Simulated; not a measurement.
# CeRu2Si2, PBE: a self-consistent calculation at fixed positions

Program: an electronic-structure code (development build), plane waves with its own PAW datasets. The cell is a known structure type with other elements put in, at an estimated volume. It was generated, and needn't be a real material.

## Input

Lengths are in Å, energies in eV and positions fractional. Keys for the starting density, mixing and convergence are left out.

```yaml
crystal:
  lattice:
    - [0.0, 4.185711, 0.0]
    - [4.185711, 0.0, 0.0]
    - [2.092856, 2.092856, -4.935342]
  atoms:
    - { symbol: Ce, position: [0.0, 0.0, 0.0] }
    - { symbol: Ru, position: [0.75, 0.25, 0.5] }
    - { symbol: Ru, position: [0.25, 0.75, 0.5] }
    - { symbol: Si, position: [0.375, 0.375, 0.25] }
    - { symbol: Si, position: [0.625, 0.625, 0.75] }
kpoints:
  mp_grid: { grid: [5, 5, 4], shift: [0.0, 0.0, 0.0] }
magnetization:
  spin_polarized: false
scf:
  occupations: { method: cold, width: 0.1441 }
  lower_state_search: "off"
hamiltonian:
  pseudopotentials: { kind: paw }
  xc: pbe
basis:
  ecutwfc: 420
```

## Result

- Free energy: -19608.8183 eV per cell, -3921.7637 eV per atom (its zero depends on the PAW datasets)
- Energy extrapolated to zero smearing: -19608.8127 eV per cell
- Valence electrons: 52
- k-points at the start of the run: 33
- Spin: not polarised

Electrons near each atom are the smooth valence density's integral over a sphere (radii in Å: Ce 1.40, Ru 1.40, Si 1.40). The spheres may overlap, only waves up to 11 Å⁻¹ are summed, and the values aren't ionic charges.

| Atom | Electrons |
|---|---|
| Ce 1 | 9.30 |
| Ru 2 | 15.35 |
| Ru 3 | 15.35 |
| Si 4 | 3.85 |
| Si 5 | 3.85 |

Long-wave Fourier components of the smooth valence density, as its integral over the cell times exp(-iG·r), in electrons:

| h k l | d, Å | Re | Im |
|---|---|---|---|
| 0 0 1 | 4.935 | -18.2 | 0.00 |
| 0 1 0 | 3.853 | 3.84 | 0.00 |
| 0 1 1 | 3.853 | 3.84 | 0.00 |
| 1 0 0 | 3.853 | 3.84 | 0.00 |
| 1 0 1 | 3.853 | 3.84 | 0.00 |
| 1 1 1 | 2.960 | -12.6 | 0.00 |
| 1 -1 0 | 2.960 | -12.6 | 0.00 |
| 0 1 2 | 2.587 | 4.28 | 0.00 |
| 1 0 2 | 2.587 | 4.28 | 0.00 |
| 0 1 -1 | 2.587 | 4.28 | 0.00 |
| 1 0 -1 | 2.587 | 4.28 | 0.00 |
| 1 1 2 | 2.538 | 19.3 | 0.00 |
| 1 1 0 | 2.538 | 19.3 | 0.00 |
| 1 -1 1 | 2.538 | 19.3 | 0.00 |

This state isn't known to be the ground state.
